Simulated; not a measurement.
# O4Ag4, r2SCAN: a self-consistent calculation at fixed positions

Program: an electronic-structure code (development build), plane waves with its own PAW datasets. The cell is strained, with displaced atoms. It was generated, and needn't be a real material.

## Input

Lengths are in Å, energies in eV and positions fractional. Keys for the starting density, mixing and convergence are left out.

```yaml
crystal:
  lattice:
    - [5.994812, -0.010157, -0.032684]
    - [-0.006018, 3.427371, -0.023046]
    - [-1.733758, -0.031842, 5.251543]
  atoms:
    - { symbol: O, position: [0.270527, 0.323041, 0.207915] }
    - { symbol: O, position: [0.719318, 0.863489, 0.286903] }
    - { symbol: O, position: [0.706367, 0.645325, 0.783284] }
    - { symbol: O, position: [0.283814, 0.144489, 0.738069] }
    - { symbol: Ag, position: [0.018243, 0.009445, 0.02196] }
    - { symbol: Ag, position: [0.005469, 0.510439, 0.506905] }
    - { symbol: Ag, position: [0.487177, 0.021385, 0.514896] }
    - { symbol: Ag, position: [0.508406, 0.505724, 0.004119] }
kpoints:
  mp_grid: { grid: [3, 5, 4], shift: [0.5, 0.0, 0.5] }
magnetization:
  spin_polarized: false
scf:
  occupations: { method: fermi_dirac }
  lower_state_search: "off"
hamiltonian:
  pseudopotentials: { kind: paw }
  xc: r2scan
basis:
  ecutwfc: 500
```

## Result

- Free energy: -32680.1808 eV per cell, -4085.0226 eV per atom (its zero depends on the PAW datasets)
- Energy extrapolated to zero smearing: -32680.1519 eV per cell
- Valence electrons: 100
- k-points at the start of the run: 30
- Spin: not polarised

Electrons near each atom are the smooth valence density's integral over a sphere (radii in Å: O 0.95, Ag 1.40). The spheres may overlap, only waves up to 11 Å⁻¹ are summed, and the values aren't ionic charges.

| Atom | Electrons |
|---|---|
| O 1 | 5.66 |
| O 2 | 5.55 |
| O 3 | 5.57 |
| O 4 | 5.60 |
| Ag 5 | 18.23 |
| Ag 6 | 17.97 |
| Ag 7 | 18.21 |
| Ag 8 | 18.29 |

Long-wave Fourier components of the smooth valence density, as its integral over the cell times exp(-iG·r), in electrons:

| h k l | d, Å | Re | Im |
|---|---|---|---|
| 1 0 0 | 5.682 | -4.37 | -3.06 |
| 0 0 1 | 5.242 | 0.80 | -0.25 |
| 1 0 -1 | 4.664 | -0.58 | 3.11 |
| 0 1 0 | 3.427 | 0.90 | -1.89 |
| 1 0 1 | 3.356 | -0.37 | -3.24 |
| 1 -1 0 | 2.945 | 13.8 | -4.05 |
| 1 1 0 | 2.925 | -14.0 | -2.15 |
| 2 0 -1 | 2.918 | -0.28 | -5.23 |
| 0 1 -1 | 2.886 | -1.14 | 1.34 |
| 0 1 1 | 2.851 | -2.09 | -1.87 |
| 2 0 0 | 2.841 | 32.1 | -3.91 |
| 1 1 -1 | 2.769 | 37.5 | -2.49 |
| 1 -1 -1 | 2.754 | 38.2 | 4.90 |
| 1 0 -2 | 2.734 | 9.47 | 0.10 |

This state isn't known to be the ground state.
